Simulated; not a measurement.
# F9Rb3Ca3, PBE: a self-consistent calculation at fixed positions

Program: an electronic-structure code (development build), plane waves with its own PAW datasets. The cell is a slab in vacuum. It was generated, and needn't be a real material.

## Input

Lengths are in Å, energies in eV and positions fractional. Keys for the starting density, mixing and convergence are left out.

```yaml
crystal:
  lattice:
    - [4.539484, 0.0, 0.0]
    - [0.093466, 4.453021, 0.0]
    - [0.0, 0.0, 25.312009]
  atoms:
    - { symbol: F, position: [0.498767, 0.526876, 0.125407] }
    - { symbol: F, position: [0.495724, 0.469465, 0.294391] }
    - { symbol: F, position: [0.455172, 0.486045, 0.466639] }
    - { symbol: F, position: [0.99886, 0.485021, 0.048073] }
    - { symbol: F, position: [0.005464, 0.540516, 0.20327] }
    - { symbol: F, position: [0.962241, 0.515844, 0.37903] }
    - { symbol: F, position: [0.491372, 0.002305, 0.038638] }
    - { symbol: F, position: [0.449547, 0.97371, 0.217703] }
    - { symbol: F, position: [0.479995, 0.999606, 0.377954] }
    - { symbol: Rb, position: [0.987817, 0.023259, 0.118366] }
    - { symbol: Rb, position: [0.023758, 0.979809, 0.293222] }
    - { symbol: Rb, position: [0.013362, 0.018427, 0.468195] }
    - { symbol: Ca, position: [0.524591, 0.469009, 0.038877] }
    - { symbol: Ca, position: [0.523946, 0.488568, 0.212695] }
    - { symbol: Ca, position: [0.51479, 0.488586, 0.384452] }
kpoints:
  mp_grid: { grid: [4, 4, 1], shift: [0.0, 0.5, 0.0] }
magnetization:
  spin_polarized: false
scf:
  occupations: { method: fermi_dirac }
  lower_state_search: "off"
hamiltonian:
  pseudopotentials: { kind: paw }
  xc: pbe
basis:
  ecutwfc: 420
```

## Result

- Free energy: -22552.8578 eV per cell, -1503.5239 eV per atom (its zero depends on the PAW datasets)
- Energy extrapolated to zero smearing: -22552.8578 eV per cell
- Valence electrons: 120
- k-points at the start of the run: 8
- Spin: not polarised

Electrons near each atom are the smooth valence density's integral over a sphere (radii in Å: F 0.96, Rb 1.40, Ca 1.40). The spheres may overlap, only waves up to 11 Å⁻¹ are summed, and the values aren't ionic charges.

| Atom | Electrons |
|---|---|
| F 1 | 6.71 |
| F 2 | 6.73 |
| F 3 | 6.69 |
| F 4 | 6.71 |
| F 5 | 6.71 |
| F 6 | 6.72 |
| F 7 | 6.72 |
| F 8 | 6.72 |
| F 9 | 6.71 |
| Rb 10 | 7.46 |
| Rb 11 | 7.46 |
| Rb 12 | 7.43 |
| Ca 13 | 8.65 |
| Ca 14 | 8.76 |
| Ca 15 | 8.84 |

Long-wave Fourier components of the smooth valence density, as the integral over the cell of the density times exp(-iG·r), in electrons:

| h k l | d, Å | Re | Im |
|---|---|---|---|
| 0 0 1 | 25.312 | 2.93 | -75.1 |
| 0 0 2 | 12.656 | 2.94 | -0.44 |
| 0 0 3 | 8.437 | 4.20 | -26.6 |
| 0 0 4 | 6.328 | 3.51 | -1.22 |
| 0 0 5 | 5.062 | 11.9 | -20.9 |
| 1 0 0 | 4.538 | -22.5 | -1.96 |
| 1 0 1 | 4.467 | -3.40 | 16.5 |
| 1 0 -1 | 4.467 | -0.93 | -11.7 |
| 0 1 0 | 4.453 | -22.5 | -1.29 |
| 0 1 1 | 4.386 | -1.70 | 14.5 |
| 0 1 -1 | 4.386 | -4.00 | -14.6 |
| 1 0 2 | 4.272 | 0.40 | -1.86 |
| 1 0 -2 | 4.272 | -0.51 | 3.29 |
| 0 0 6 | 4.219 | -2.53 | -22.4 |

This state isn't known to be the ground state.
